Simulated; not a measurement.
# CrMnC2O6, a composed functional: a self-consistent calculation at fixed positions

Program: an electronic-structure code (development build), plane waves with its own PAW datasets. The cell is a known structure type with other elements put in, at an estimated volume. It was generated, and needn't be a real material.

## Input

Lengths are in Å, energies in eV and positions fractional. Keys for the starting density, mixing and convergence are left out.

```yaml
crystal:
  lattice:
    - [2.29347038, 3.97240356, 0.0]
    - [-2.29347038, 3.97240356, 0.0]
    - [0.0, -2.64826836, 5.00623661]
  atoms:
    - { symbol: Cr, position: [0.0, 0.0, 0.0] }
    - { symbol: Mn, position: [0.5, 0.5, 0.5] }
    - { symbol: C, position: [0.2435, 0.2435, 0.7305] }
    - { symbol: C, position: [0.7565, 0.7565, 0.2695] }
    - { symbol: O, position: [0.7618, 0.7662, 0.8367] }
    - { symbol: O, position: [0.3087, 0.7618, 0.8367] }
    - { symbol: O, position: [0.7662, 0.3087, 0.8367] }
    - { symbol: O, position: [0.2382, 0.2338, 0.1633] }
    - { symbol: O, position: [0.6913, 0.2382, 0.1633] }
    - { symbol: O, position: [0.2338, 0.6913, 0.1633] }
kpoints:
  mp_grid: { grid: [5, 5, 4], shift: [0.5, 0.5, 0.5] }
magnetization:
  spin_polarized: false
scf:
  occupations: { method: fermi_dirac }
  lower_state_search: "off"
hamiltonian:
  pseudopotentials: { kind: paw }
  xc: { exchange: r2scan, correlation: pbe }
basis:
  ecutwfc: 500
```

## Result

- Free energy: -11170.7001 eV per cell, -1117.0700 eV per atom (its zero depends on the PAW datasets)
- Energy extrapolated to zero smearing: -11170.5867 eV per cell
- Valence electrons: 73
- k-points at the start of the run: 50
- Spin: not polarised

Electrons near each atom are the smooth valence density's integral over a sphere (radii in Å: Cr 1.40, Mn 1.40, C 1.06, O 0.95). The spheres may overlap, only waves up to 11 Å⁻¹ are summed, and the values aren't ionic charges.

| Atom | Electrons |
|---|---|
| Cr 1 | 18.82 |
| Mn 2 | 14.53 |
| C 3 | 2.82 |
| C 4 | 2.82 |
| O 5 | 5.74 |
| O 6 | 5.74 |
| O 7 | 5.74 |
| O 8 | 5.74 |
| O 9 | 5.74 |
| O 10 | 5.74 |

Long-wave Fourier components of the smooth valence density, as its integral over the cell times exp(-iG·r), in electrons:

| h k l | d, Å | Re | Im |
|---|---|---|---|
| 0 0 1 | 5.006 | 14.9 | 0.00 |
| 0 1 0 | 3.840 | -2.66 | 0.00 |
| 1 0 0 | 3.840 | -2.66 | 0.00 |
| 1 1 -1 | 3.840 | -2.66 | 0.00 |
| 0 1 -1 | 3.511 | 24.2 | 0.00 |
| 1 1 0 | 3.511 | 24.2 | 0.00 |
| 1 0 -1 | 3.511 | 24.2 | 0.00 |
| 0 1 1 | 2.729 | 13.4 | 0.00 |
| 1 0 1 | 2.729 | 13.4 | 0.00 |
| 1 1 -2 | 2.729 | 13.4 | 0.00 |
| 0 0 2 | 2.503 | 3.47 | 0.00 |
| 0 1 -2 | 2.396 | 7.07 | 0.00 |
| 1 1 1 | 2.396 | 7.07 | 0.00 |
| 1 0 -2 | 2.396 | 7.07 | 0.00 |

This state isn't known to be the ground state.
